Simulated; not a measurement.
# Lu7Te2Ni2, r2SCAN with spin-orbit coupling: a self-consistent calculation at fixed positions

Program: an electronic-structure code (development build), plane waves with its own PAW datasets. The cell is a known structure type with other elements put in, then strained and with its atoms displaced. It was generated, and needn't be a real material.

## Input

Lengths are in Å, energies in eV and positions fractional. Keys for the starting density, mixing and convergence are left out.

```yaml
crystal:
  lattice:
    - [-1.871635, 7.350483, 4.694432]
    - [3.714011, 0.021233, -0.046163]
    - [1.954672, 7.374026, -4.698146]
  atoms:
    - { symbol: Lu, position: [0.999032, 0.024898, 0.008221] }
    - { symbol: Te, position: [0.257438, 0.80955, 0.711424] }
    - { symbol: Lu, position: [0.907631, 0.245335, 0.367035] }
    - { symbol: Lu, position: [0.570884, 0.243336, 0.108253] }
    - { symbol: Ni, position: [0.724309, 0.942095, 0.834417] }
    - { symbol: Ni, position: [0.168305, 0.923581, 0.298759] }
    - { symbol: Lu, position: [0.289907, 0.578084, 0.074333] }
    - { symbol: Lu, position: [0.926175, 0.634377, 0.701575] }
    - { symbol: Lu, position: [0.259306, 0.378525, 0.453318] }
    - { symbol: Lu, position: [0.509534, 0.447432, 0.712968] }
    - { symbol: Te, position: [0.650007, 0.653519, 0.358746] }
kpoints:
  mp_grid: { grid: [3, 5, 3], shift: [0.5, 0.0, 0.0] }
magnetization:
  noncollinear: true
  spin_orbit: true
scf:
  occupations: { method: fermi_dirac }
hamiltonian:
  pseudopotentials: { kind: paw_fr }
  xc: r2scan
basis:
  ecutwfc: 500
```

## Result

- Free energy: -128692.6815 eV per cell, -11699.3347 eV per atom (its zero depends on the PAW datasets)
- Energy extrapolated to zero smearing: -128692.5465 eV per cell
- Valence electrons: 243
- k-points at the start of the run: 23
- Spin: spinor wavefunctions, with every site's spin moment under 0.01 μB

Electrons near each atom are the smooth valence density's integral over a sphere (radii in Å: Lu 1.40, Te 1.40, Ni 1.38). The spheres may overlap, only waves up to 11 Å⁻¹ are summed, and the values aren't ionic charges.

| Atom | Electrons |
|---|---|
| Lu 1 | 22.77 |
| Te 2 | 14.45 |
| Lu 3 | 22.93 |
| Lu 4 | 22.83 |
| Ni 5 | 17.68 |
| Ni 6 | 17.91 |
| Lu 7 | 23.08 |
| Lu 8 | 23.06 |
| Lu 9 | 23.10 |
| Lu 10 | 22.94 |
| Te 11 | 14.40 |

Long-wave Fourier components of the smooth valence density, as the integral over the cell of the density times exp(-iG·r), in electrons:

| h k l | d, Å | Re | Im |
|---|---|---|---|
| 0 0 1 | 7.891 | 2.75 | -4.23 |
| 1 0 0 | 7.888 | 8.70 | -11.9 |
| 1 0 1 | 7.362 | -27.5 | 0.54 |
| 1 0 -1 | 4.672 | 9.44 | 13.6 |
| 1 0 2 | 4.346 | -11.5 | 6.31 |
| 2 0 1 | 4.345 | -2.66 | 2.41 |
| 0 0 2 | 3.945 | -16.3 | 1.26 |
| 2 0 0 | 3.944 | -3.03 | 0.45 |
| 2 0 2 | 3.681 | -3.61 | -27.2 |
| 0 1 1 | 3.610 | -3.33 | -6.37 |
| 1 -1 0 | 3.591 | 25.8 | 4.76 |
| 1 -1 -1 | 3.480 | -19.0 | -3.19 |
| 0 1 0 | 3.422 | -15.5 | -5.83 |
| 0 1 2 | 3.159 | 10.2 | -3.94 |

This state isn't known to be the ground state.
